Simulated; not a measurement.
# Rb2I6K, PBE: a self-consistent calculation at fixed positions

Program: an electronic-structure code (development build), plane waves with its own PAW datasets. The cell is a known structure type with other elements put in, then strained and with its atoms displaced. It was generated, and needn't be a real material.

## Input

Lengths are in Å, energies in eV and positions fractional. Keys for the starting density, mixing and convergence are left out.

```yaml
crystal:
  lattice:
    - [-0.026783, 5.985612, 5.837607]
    - [5.769341, 0.171091, 5.639734]
    - [5.789548, 5.807946, 0.150883]
  atoms:
    - { symbol: Rb, position: [0.275081, 0.246892, 0.235154] }
    - { symbol: Rb, position: [0.775706, 0.729029, 0.728365] }
    - { symbol: I, position: [0.254027, 0.236182, 0.750878] }
    - { symbol: I, position: [0.758292, 0.759231, 0.222617] }
    - { symbol: I, position: [0.771861, 0.207701, 0.23687] }
    - { symbol: I, position: [0.269928, 0.727646, 0.74649] }
    - { symbol: I, position: [0.244003, 0.782124, 0.226502] }
    - { symbol: I, position: [0.715123, 0.243656, 0.782081] }
    - { symbol: K, position: [0.018012, 0.989294, 0.009716] }
kpoints:
  mp_grid: { grid: [3, 3, 3], shift: [0.5, 0.5, 0.0] }
magnetization:
  spin_polarized: false
scf:
  occupations: { method: fermi_dirac }
  lower_state_search: "off"
hamiltonian:
  pseudopotentials: { kind: paw }
  xc: pbe
basis:
  ecutwfc: 420
```

## Result

- Free energy: -53153.2253 eV per cell, -5905.9139 eV per atom (its zero depends on the PAW datasets)
- Energy extrapolated to zero smearing: -53153.0031 eV per cell
- Valence electrons: 129
- k-points at the start of the run: 14
- Spin: not polarised

Electrons near each atom are the smooth valence density's integral over a sphere (radii in Å: Rb 1.40, I 1.40, K 1.40). The spheres may overlap, only waves up to 11 Å⁻¹ are summed, and the values aren't ionic charges.

| Atom | Electrons |
|---|---|
| Rb 1 | 7.43 |
| Rb 2 | 7.42 |
| I 3 | 15.06 |
| I 4 | 15.04 |
| I 5 | 15.10 |
| I 6 | 15.03 |
| I 7 | 15.10 |
| I 8 | 15.01 |
| K 9 | 8.36 |

Long-wave Fourier components of the smooth valence density, as its integral over the cell times exp(-iG·r), in electrons:

| h k l | d, Å | Re | Im |
|---|---|---|---|
| 1 0 0 | 6.800 | 5.59 | -1.30 |
| 1 1 1 | 6.757 | 10.2 | -0.52 |
| 0 0 1 | 6.523 | 16.1 | -0.39 |
| 0 1 0 | 6.492 | 14.5 | 0.57 |
| 1 0 1 | 5.803 | 22.7 | -4.60 |
| 0 1 1 | 5.793 | 23.7 | -10.2 |
| 1 1 0 | 5.655 | 22.0 | 4.93 |
| 2 1 1 | 4.179 | -7.38 | -7.32 |
| 1 -1 0 | 4.101 | -6.11 | -2.11 |
| 1 1 2 | 4.098 | -7.38 | -0.05 |
| 1 0 -1 | 4.063 | -8.41 | 7.93 |
| 1 2 1 | 4.030 | -6.36 | -10.3 |
| 0 1 -1 | 3.933 | -6.47 | 6.99 |
| 2 0 1 | 3.555 | 4.04 | -1.55 |

This state isn't known to be the ground state.
